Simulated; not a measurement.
# Nd2O2, PBE +U: a self-consistent calculation at fixed positions

Program: an electronic-structure code (development build), plane waves with its own PAW datasets. The cell is a known structure type with other elements put in, at an estimated volume. It was generated, and needn't be a real material.

## Input

Lengths are in Å, energies in eV and positions fractional. Keys for the starting density, mixing and convergence are left out.

```yaml
crystal:
  lattice:
    - [5.2922518, 2.6461259, 2.6461259]
    - [2.6461259, 5.2922518, 2.6461259]
    - [2.6461259, 2.6461259, 5.2922518]
  atoms:
    - { symbol: Nd, position: [0.0, 0.0, 0.0], spin: 4.0 }
    - { symbol: Nd, position: [0.5, 0.5, 0.5], spin: 4.0 }
    - { symbol: O, position: [0.25, 0.25, 0.25] }
    - { symbol: O, position: [0.75, 0.75, 0.75] }
kpoints:
  mp_grid: { grid: [6, 6, 6], shift: [0.5, 0.5, 0.5] }
magnetization:
  spin_polarized: true
scf:
  occupations: { method: fermi_dirac, width: 0.0651 }
hamiltonian:
  pseudopotentials: { kind: paw }
  xc: pbe
  hubbard:
    projectors: all-electron-ortho-atomic
    sites: [{ species: Nd, l: f, u_eff: 4.31 }]
basis:
  ecutwfc: 420
```

## Result

- Free energy: -15801.2007 eV per cell, -3950.3002 eV per atom (its zero depends on the PAW datasets)
- Energy extrapolated to zero smearing: -15801.1774 eV per cell
- Valence electrons: 40
- k-points at the start of the run: 108 (the crystal's symmetry wasn't imposed)
- Spin: collinear
- Total spin moment of the cell: about 7.2 μB

Electrons near each atom are the smooth valence density's integral over a sphere (radii in Å: Nd 1.40, O 0.95). The spheres may overlap, only waves up to 11 Å⁻¹ are summed, and the values aren't ionic charges. The spin moments are the program's own, from other spheres that don't overlap.

| Atom | Electrons | Spin moment, μB |
|---|---|---|
| Nd 1 | 11.54 | 3.30 |
| Nd 2 | 11.54 | 3.30 |
| O 3 | 5.57 | -0.03 |
| O 4 | 5.57 | -0.03 |

Long-wave Fourier components of the smooth valence density, as its integral over the cell times exp(-iG·r), in electrons:

| h k l | d, Å | Re | Im |
|---|---|---|---|
| 0 1 1 | 3.055 | 4.39 | 0.00 |
| 1 0 1 | 3.055 | 4.39 | 0.00 |
| 1 1 0 | 3.055 | 4.39 | 0.00 |
| 2 2 2 | 3.055 | 4.39 | 0.00 |
| 1 2 1 | 2.646 | 19.4 | 0.00 |
| 2 1 1 | 2.646 | 19.4 | 0.00 |
| 1 1 2 | 2.646 | 19.4 | 0.00 |
| 0 1 -1 | 1.871 | 10.7 | 0.00 |
| 1 -1 0 | 1.871 | 10.7 | 0.00 |
| 1 0 -1 | 1.871 | 10.7 | 0.00 |
| 2 3 3 | 1.871 | 10.7 | 0.00 |
| 3 3 2 | 1.871 | 10.7 | 0.00 |
| 3 2 3 | 1.871 | 10.7 | 0.00 |
| 2 3 1 | 1.596 | -0.99 | 0.00 |

This state isn't known to be the ground state. An open f shell has many self-consistent states, and a run often ends in a higher one.
